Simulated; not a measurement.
# Ti2O2Cl2, r2SCAN +U: a self-consistent calculation at fixed positions

Program: an electronic-structure code (development build), plane waves with its own PAW datasets. The cell is a known structure type with other elements put in, then strained and with its atoms displaced. It was generated, and needn't be a real material.

## Input

Lengths are in Å, energies in eV and positions fractional. Keys for the starting density, mixing and convergence are left out.

```yaml
crystal:
  lattice:
    - [3.591966, 0.000287, -0.00074]
    - [0.000265, 3.309691, -0.001668]
    - [-0.001667, -0.00408, 8.095055]
  atoms:
    - { symbol: Ti, position: [0.268331, 0.763734, 0.126706] }
    - { symbol: Ti, position: [0.730419, 0.269533, 0.886049] }
    - { symbol: O, position: [0.259303, 0.259631, 0.956625] }
    - { symbol: O, position: [0.712076, 0.803052, 0.053173] }
    - { symbol: Cl, position: [0.262504, 0.250245, 0.34847] }
    - { symbol: Cl, position: [0.740541, 0.750478, 0.673385] }
kpoints:
  mp_grid: { grid: [5, 5, 3], shift: [0.0, 0.0, 0.5] }
magnetization:
  spin_polarized: true
scf:
  occupations: { method: gaussian, width: 0.0576 }
hamiltonian:
  pseudopotentials: { kind: paw }
  xc: r2scan
  hubbard: { projectors: atomic, sites: [{ species: Ti, l: d, u_eff: 6.0 }] }
basis:
  ecutwfc: 500
```

## Result

- Free energy: -8312.0144 eV per cell, -1385.3357 eV per atom (its zero depends on the PAW datasets)
- Energy extrapolated to zero smearing: -8312.0144 eV per cell
- Valence electrons: 50
- k-points at the start of the run: 38
- Spin: collinear
- Total spin moment of the cell: about 2.0 μB

Electrons near each atom are the smooth valence density's integral over a sphere (radii in Å: Ti 1.40, O 0.95, Cl 1.28). The spheres may overlap, only waves up to 11 Å⁻¹ are summed, and the values aren't ionic charges. The spin moments are the program's own, from other spheres that don't overlap.

| Atom | Electrons | Spin moment, μB |
|---|---|---|
| Ti 1 | 11.74 | 0.62 |
| Ti 2 | 11.68 | 0.65 |
| O 3 | 5.95 | -0.03 |
| O 4 | 5.98 | -0.04 |
| Cl 5 | 6.30 | -0.01 |
| Cl 6 | 6.33 | -0.01 |

Long-wave Fourier components of the smooth valence density, as its integral over the cell times exp(-iG·r), in electrons:

| h k l | d, Å | Re | Im |
|---|---|---|---|
| 0 0 1 | 8.095 | 20.2 | -0.52 |
| 0 0 2 | 4.048 | 5.20 | 0.02 |
| 1 0 0 | 3.592 | -4.06 | -0.15 |
| 0 1 0 | 3.310 | 1.03 | -0.23 |
| 1 0 -1 | 3.284 | 12.0 | 0.29 |
| 1 0 1 | 3.283 | -16.9 | 1.02 |
| 0 1 -1 | 3.065 | -5.40 | 1.35 |
| 0 1 1 | 3.062 | 7.27 | -1.88 |
| 0 0 3 | 2.698 | 2.71 | -0.71 |
| 1 0 -2 | 2.687 | 2.36 | -0.44 |
| 1 0 2 | 2.686 | -4.15 | 0.33 |
| 0 1 -2 | 2.563 | -21.0 | 0.17 |
| 0 1 2 | 2.561 | 22.4 | -4.40 |
| 1 1 0 | 2.434 | -0.55 | -0.34 |

This state isn't known to be the ground state.
